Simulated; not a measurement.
# O3PbTi, PBE: a self-consistent calculation at fixed positions

Program: an electronic-structure code (development build), plane waves with its own PAW datasets. The cell is strained, with displaced atoms. It was generated, and needn't be a real material.

## Input

Lengths are in Å, energies in eV and positions fractional. Keys for the starting density, mixing and convergence are left out.

```yaml
crystal:
  lattice:
    - [3.84554983, -0.025803, 0.00138634]
    - [-0.025803, 3.82218025, -0.0028938]
    - [0.00146834, -0.00306496, 4.06715332]
  atoms:
    - { symbol: O, position: [0.51003388, 0.9954584, 0.61761688] }
    - { symbol: O, position: [0.00840861, 0.50026268, 0.59986757] }
    - { symbol: O, position: [0.50558235, 0.50410384, 0.12079311] }
    - { symbol: Pb, position: [0.99742983, 0.00560987, 0.97375229] }
    - { symbol: Ti, position: [0.49676149, 0.4972275, 0.53823235] }
kpoints:
  mp_grid: { grid: [5, 5, 5], shift: [0.0, 0.0, 0.5] }
magnetization:
  spin_polarized: false
scf:
  occupations: { method: methfessel_paxton, width: 0.0407 }
  lower_state_search: "off"
hamiltonian:
  pseudopotentials: { kind: paw }
  xc: pbe
basis:
  ecutwfc: 420
```

## Result

- Free energy: -16112.0628 eV per cell, -3222.4126 eV per atom (its zero depends on the PAW datasets)
- Energy extrapolated to zero smearing: -16112.0628 eV per cell
- Valence electrons: 44
- k-points at the start of the run: 63
- Spin: not polarised

Electrons near each atom are the smooth valence density's integral over a sphere (radii in Å: O 0.95, Pb 1.40, Ti 1.40). The spheres may overlap, only waves up to 11 Å⁻¹ are summed, and the values aren't ionic charges.

| Atom | Electrons |
|---|---|
| O 1 | 5.77 |
| O 2 | 5.76 |
| O 3 | 5.76 |
| Pb 4 | 11.94 |
| Ti 5 | 12.55 |

Long-wave Fourier components of the smooth valence density, as the integral over the cell of the density times exp(-iG·r), in electrons:

| h k l | d, Å | Re | Im |
|---|---|---|---|
| 0 0 1 | 4.067 | -3.33 | 6.53 |
| 1 0 0 | 3.845 | -4.34 | 0.19 |
| 0 1 0 | 3.822 | -4.35 | -0.18 |
| 1 0 1 | 2.795 | 10.1 | 2.41 |
| 1 0 -1 | 2.793 | 9.97 | -1.74 |
| 0 1 -1 | 2.787 | 10.6 | -2.96 |
| 0 1 1 | 2.783 | 10.7 | 2.67 |
| 1 -1 0 | 2.729 | 9.17 | 0.93 |
| 1 1 0 | 2.693 | 9.02 | 0.24 |
| 1 -1 1 | 2.268 | 7.47 | -4.97 |
| 1 -1 -1 | 2.265 | 8.27 | 4.62 |
| 1 1 -1 | 2.246 | 8.16 | 4.04 |
| 1 1 1 | 2.245 | 7.39 | -5.46 |
| 0 0 2 | 2.034 | 9.88 | -10.1 |

This state isn't known to be the ground state.
